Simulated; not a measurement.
# WFeBa2O6, r2SCAN: a self-consistent calculation at fixed positions

Program: an electronic-structure code (development build), plane waves with its own PAW datasets. The cell is disordered. It was generated, and needn't be a real material.

## Input

Lengths are in Å, energies in eV and positions fractional. Keys for the starting density, mixing and convergence are left out.

```yaml
crystal:
  lattice:
    - [4.913764, -0.026085, -0.271295]
    - [0.847222, 4.962506, -0.003985]
    - [0.153861, 0.441628, 5.881361]
  atoms:
    - { symbol: W, position: [0.533848, 0.800516, 0.794251] }
    - { symbol: Fe, position: [0.288588, 0.292591, 0.847988] }
    - { symbol: Ba, position: [0.915528, 0.524321, 0.194049] }
    - { symbol: Ba, position: [0.362614, 0.965994, 0.293462] }
    - { symbol: O, position: [0.064725, 0.978175, 0.924939] }
    - { symbol: O, position: [0.409093, 0.536616, 0.081205] }
    - { symbol: O, position: [0.449471, 0.446286, 0.359412] }
    - { symbol: O, position: [0.151991, 0.564654, 0.577973] }
    - { symbol: O, position: [0.804632, 0.480851, 0.618135] }
    - { symbol: O, position: [0.927309, 0.850784, 0.541086] }
kpoints:
  mp_grid: { grid: [4, 4, 3], shift: [0.5, 0.0, 0.0] }
magnetization:
  spin_polarized: false
scf:
  occupations: { method: fermi_dirac }
  lower_state_search: "off"
hamiltonian:
  pseudopotentials: { kind: paw }
  xc: r2scan
basis:
  ecutwfc: 500
```

## Result

- Free energy: -30208.1924 eV per cell, -3020.8192 eV per atom (its zero depends on the PAW datasets)
- Energy extrapolated to zero smearing: -30208.0673 eV per cell
- Valence electrons: 86
- k-points at the start of the run: 24
- Spin: not polarised

Electrons near each atom are the smooth valence density's integral over a sphere (radii in Å: W 1.40, Fe 1.40, Ba 1.40, O 0.95). The spheres may overlap, only waves up to 11 Å⁻¹ are summed, and the values aren't ionic charges.

| Atom | Electrons |
|---|---|
| W 1 | 12.02 |
| Fe 2 | 15.64 |
| Ba 3 | 7.55 |
| Ba 4 | 7.56 |
| O 5 | 5.52 |
| O 6 | 5.69 |
| O 7 | 5.56 |
| O 8 | 5.50 |
| O 9 | 5.47 |
| O 10 | 5.50 |

Long-wave Fourier components of the smooth valence density, as its integral over the cell times exp(-iG·r), in electrons:

| h k l | d, Å | Re | Im |
|---|---|---|---|
| 0 0 1 | 5.877 | 3.97 | 12.4 |
| 0 1 0 | 4.950 | -12.3 | 4.98 |
| 1 0 0 | 4.851 | -7.26 | -16.4 |
| 0 1 1 | 3.952 | 4.95 | -3.59 |
| 1 0 -1 | 3.822 | -9.88 | -9.43 |
| 1 1 0 | 3.793 | -10.2 | 0.35 |
| 1 0 1 | 3.665 | -2.85 | -10.2 |
| 0 1 -1 | 3.639 | 2.73 | -10.7 |
| 1 1 1 | 3.232 | -1.27 | -15.3 |
| 1 -1 0 | 3.209 | 14.8 | 0.00 |
| 1 1 -1 | 3.143 | -2.19 | 6.25 |
| 0 0 2 | 2.938 | -4.26 | 8.18 |
| 1 -1 -1 | 2.919 | 16.4 | -2.64 |
| 1 -1 1 | 2.724 | 4.42 | 12.5 |

This state isn't known to be the ground state.
